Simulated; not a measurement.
# BrBi2NaO4, r2SCAN with spin-orbit coupling: a self-consistent calculation at fixed positions

Program: an electronic-structure code (development build), plane waves with its own PAW datasets. The cell is a known structure type with other elements put in, at an estimated volume. It was generated, and needn't be a real material.

## Input

Lengths are in Å, energies in eV and positions fractional. Keys for the starting density, mixing and convergence are left out.

```yaml
crystal:
  lattice:
    - [3.852018, 0.0, 0.0]
    - [0.0, 3.852018, 0.0]
    - [0.0, 0.0, 9.063281]
  atoms:
    - { symbol: Br, position: [0.0, 0.0, 0.5] }
    - { symbol: Bi, position: [0.5, 0.5, 0.7257] }
    - { symbol: Bi, position: [0.5, 0.5, 0.2743] }
    - { symbol: Na, position: [0.0, 0.0, 0.0] }
    - { symbol: O, position: [0.5, 0.0, 0.847] }
    - { symbol: O, position: [0.0, 0.5, 0.847] }
    - { symbol: O, position: [0.5, 0.0, 0.153] }
    - { symbol: O, position: [0.0, 0.5, 0.153] }
kpoints:
  mp_grid: { grid: [5, 5, 2], shift: [0.5, 0.5, 0.0] }
magnetization:
  noncollinear: true
  spin_orbit: true
scf:
  occupations: { method: cold, width: 0.0106 }
hamiltonian:
  pseudopotentials: { kind: paw_fr }
  xc: r2scan
basis:
  ecutwfc: 500
```

## Result

- Free energy: -31303.2227 eV per cell, -3912.9028 eV per atom (its zero depends on the PAW datasets)
- Energy extrapolated to zero smearing: -31303.2226 eV per cell
- Valence electrons: 70
- k-points at the start of the run: 12
- Spin: spinor wavefunctions, with every site's spin moment under 0.01 μB

Electrons near each atom are the smooth valence density's integral over a sphere (radii in Å: Br 1.40, Bi 1.40, Na 1.40, O 0.95). The spheres may overlap, only waves up to 11 Å⁻¹ are summed, and the values aren't ionic charges.

| Atom | Electrons |
|---|---|
| Br 1 | 6.09 |
| Bi 2 | 12.74 |
| Bi 3 | 12.74 |
| Na 4 | 8.53 |
| O 5 | 5.56 |
| O 6 | 5.56 |
| O 7 | 5.56 |
| O 8 | 5.56 |

Long-wave Fourier components of the smooth valence density, as its integral over the cell times exp(-iG·r), in electrons:

| h k l | d, Å | Re | Im |
|---|---|---|---|
| 0 0 1 | 9.063 | 11.5 | 0.00 |
| 0 0 2 | 4.532 | -15.4 | 0.00 |
| 0 1 0 | 3.852 | -7.83 | 0.00 |
| 1 0 0 | 3.852 | -7.83 | 0.00 |
| 0 1 1 | 3.545 | 6.32 | 0.00 |
| 0 1 -1 | 3.545 | 6.32 | 0.00 |
| 1 0 1 | 3.545 | 6.32 | 0.00 |
| 1 0 -1 | 3.545 | 6.32 | 0.00 |
| 0 0 3 | 3.021 | -6.43 | 0.00 |
| 0 1 2 | 2.935 | 24.0 | 0.00 |
| 0 1 -2 | 2.935 | 24.0 | 0.00 |
| 1 0 2 | 2.935 | 24.0 | 0.00 |
| 1 0 -2 | 2.935 | 24.0 | 0.00 |
| 1 1 0 | 2.724 | 6.17 | 0.00 |

A later search on this cell and these settings reached a lower state, so the state above isn't the ground state.
